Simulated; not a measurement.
# Mg4Mn4Ge4, PBE: a self-consistent calculation at fixed positions

Program: an electronic-structure code (development build), plane waves with its own PAW datasets. The cell is disordered. It was generated, and needn't be a real material.

## Input

Lengths are in Å, energies in eV and positions fractional. Keys for the starting density, mixing and convergence are left out.

```yaml
crystal:
  lattice:
    - [5.90089, -2.019997, 0.255139]
    - [0.399393, 5.647046, 0.080773]
    - [-0.215722, 0.199003, 6.563962]
  atoms:
    - { symbol: Mg, position: [0.420193, 0.494083, 0.855122] }
    - { symbol: Mg, position: [0.115782, 0.632057, 0.114795] }
    - { symbol: Mg, position: [0.32132, 0.335989, 0.385482] }
    - { symbol: Mg, position: [0.180691, 0.691088, 0.57555] }
    - { symbol: Mn, position: [0.928403, 0.998045, 0.446448] }
    - { symbol: Mn, position: [0.743221, 0.245537, 0.157921] }
    - { symbol: Mn, position: [0.126007, 0.119786, 0.053906] }
    - { symbol: Mn, position: [0.742371, 0.511775, 0.497842] }
    - { symbol: Ge, position: [0.457523, 0.95864, 0.928633] }
    - { symbol: Ge, position: [0.543502, 0.045502, 0.558078] }
    - { symbol: Ge, position: [0.795494, 0.793631, 0.930379] }
    - { symbol: Ge, position: [0.873258, 0.235051, 0.771167] }
kpoints:
  mp_grid: { grid: [3, 4, 3], shift: [0.0, 0.0, 0.5] }
magnetization:
  spin_polarized: false
scf:
  occupations: { method: fermi_dirac }
  lower_state_search: "off"
hamiltonian:
  pseudopotentials: { kind: paw }
  xc: pbe
basis:
  ecutwfc: 420
```

## Result

- Free energy: -40462.6093 eV per cell, -3371.8841 eV per atom (its zero depends on the PAW datasets)
- Energy extrapolated to zero smearing: -40462.3242 eV per cell
- Valence electrons: 156
- k-points at the start of the run: 19
- Spin: not polarised

Electrons near each atom are the smooth valence density's integral over a sphere (radii in Å: Mg 1.40, Mn 1.40, Ge 1.40). The spheres may overlap, only waves up to 11 Å⁻¹ are summed, and the values aren't ionic charges.

| Atom | Electrons |
|---|---|
| Mg 1 | 9.10 |
| Mg 2 | 9.05 |
| Mg 3 | 9.12 |
| Mg 4 | 9.07 |
| Mn 5 | 14.25 |
| Mn 6 | 14.23 |
| Mn 7 | 14.44 |
| Mn 8 | 14.25 |
| Ge 9 | 13.14 |
| Ge 10 | 13.09 |
| Ge 11 | 12.94 |
| Ge 12 | 13.05 |

Long-wave Fourier components of the smooth valence density, as its integral over the cell times exp(-iG·r), in electrons:

| h k l | d, Å | Re | Im |
|---|---|---|---|
| 0 0 1 | 6.564 | 4.03 | 6.54 |
| 1 0 0 | 6.035 | 7.39 | 18.0 |
| 0 1 0 | 5.469 | 16.0 | -15.2 |
| 1 -1 0 | 4.693 | -7.04 | 3.74 |
| 1 0 1 | 4.468 | -2.99 | -19.6 |
| 1 0 -1 | 4.418 | 7.29 | 3.37 |
| 0 1 1 | 4.295 | -1.86 | 3.56 |
| 0 1 -1 | 4.114 | 18.8 | -1.28 |
| 1 -1 -1 | 3.871 | 11.5 | 15.7 |
| 1 -1 1 | 3.767 | -7.43 | 2.41 |
| 1 1 0 | 3.618 | 10.3 | 5.51 |
| 0 0 2 | 3.282 | 38.7 | 2.94 |
| 1 1 1 | 3.217 | -0.64 | -15.6 |
| 1 1 -1 | 3.122 | -13.0 | -5.56 |

This state isn't known to be the ground state.
